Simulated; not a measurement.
# SiSc2P2, a composed functional: a self-consistent calculation at fixed positions

Program: an electronic-structure code (development build), plane waves with its own PAW datasets. The cell is a known structure type with other elements put in, at an estimated volume. It was generated, and needn't be a real material.

## Input

Lengths are in Å, energies in eV and positions fractional. Keys for the starting density, mixing and convergence are left out.

```yaml
crystal:
  lattice:
    - [0.0, 3.75571, 0.0]
    - [3.75571, 0.0, 0.0]
    - [1.877855, 1.877855, -6.026763]
  atoms:
    - { symbol: Si, position: [0.0, 0.0, 0.0] }
    - { symbol: Sc, position: [0.34759, 0.34759, 0.30482] }
    - { symbol: Sc, position: [0.65241, 0.65241, 0.69518] }
    - { symbol: P, position: [0.13816, 0.13816, 0.72368] }
    - { symbol: P, position: [0.86184, 0.86184, 0.27632] }
kpoints:
  mp_grid: { grid: [5, 5, 3], shift: [0.0, 0.0, 0.0] }
magnetization:
  spin_polarized: false
scf:
  occupations: { method: gaussian, width: 0.1532 }
  lower_state_search: "off"
hamiltonian:
  pseudopotentials: { kind: paw }
  xc:
    exchange: { pbe: { weight: 1.0, kappa: 1.032, mu: 0.2731 } }
    correlation: { pbe: { weight: 1.0, beta: 0.0556 } }
basis:
  ecutwfc: 420
```

## Result

- Free energy: -6488.5755 eV per cell, -1297.7151 eV per atom (its zero depends on the PAW datasets)
- Energy extrapolated to zero smearing: -6488.5609 eV per cell
- Valence electrons: 36
- k-points at the start of the run: 24
- Spin: not polarised

Electrons near each atom are the smooth valence density's integral over a sphere (radii in Å: Si 1.40, Sc 1.40, P 1.39). The spheres may overlap, only waves up to 11 Å⁻¹ are summed, and the values aren't ionic charges.

| Atom | Electrons |
|---|---|
| Si 1 | 5.18 |
| Sc 2 | 9.69 |
| Sc 3 | 9.69 |
| P 4 | 5.50 |
| P 5 | 5.50 |

Long-wave Fourier components of the smooth valence density, as its integral over the cell times exp(-iG·r), in electrons:

| h k l | d, Å | Re | Im |
|---|---|---|---|
| 0 0 1 | 6.027 | -4.68 | 0.00 |
| 0 1 0 | 3.586 | -3.36 | 0.00 |
| 1 0 0 | 3.586 | -3.36 | 0.00 |
| 0 1 1 | 3.586 | -3.36 | 0.00 |
| 1 0 1 | 3.586 | -3.36 | 0.00 |
| 0 0 2 | 3.013 | -12.2 | 0.00 |
| 0 1 2 | 2.744 | 9.55 | 0.00 |
| 0 1 -1 | 2.744 | 9.56 | 0.00 |
| 1 0 2 | 2.744 | 9.55 | 0.00 |
| 1 0 -1 | 2.744 | 9.56 | 0.00 |
| 1 1 1 | 2.656 | 15.0 | 0.00 |
| 1 -1 0 | 2.656 | 15.0 | 0.00 |
| 1 1 0 | 2.430 | -3.21 | 0.00 |
| 1 -1 1 | 2.430 | -3.21 | 0.00 |

This state isn't known to be the ground state.
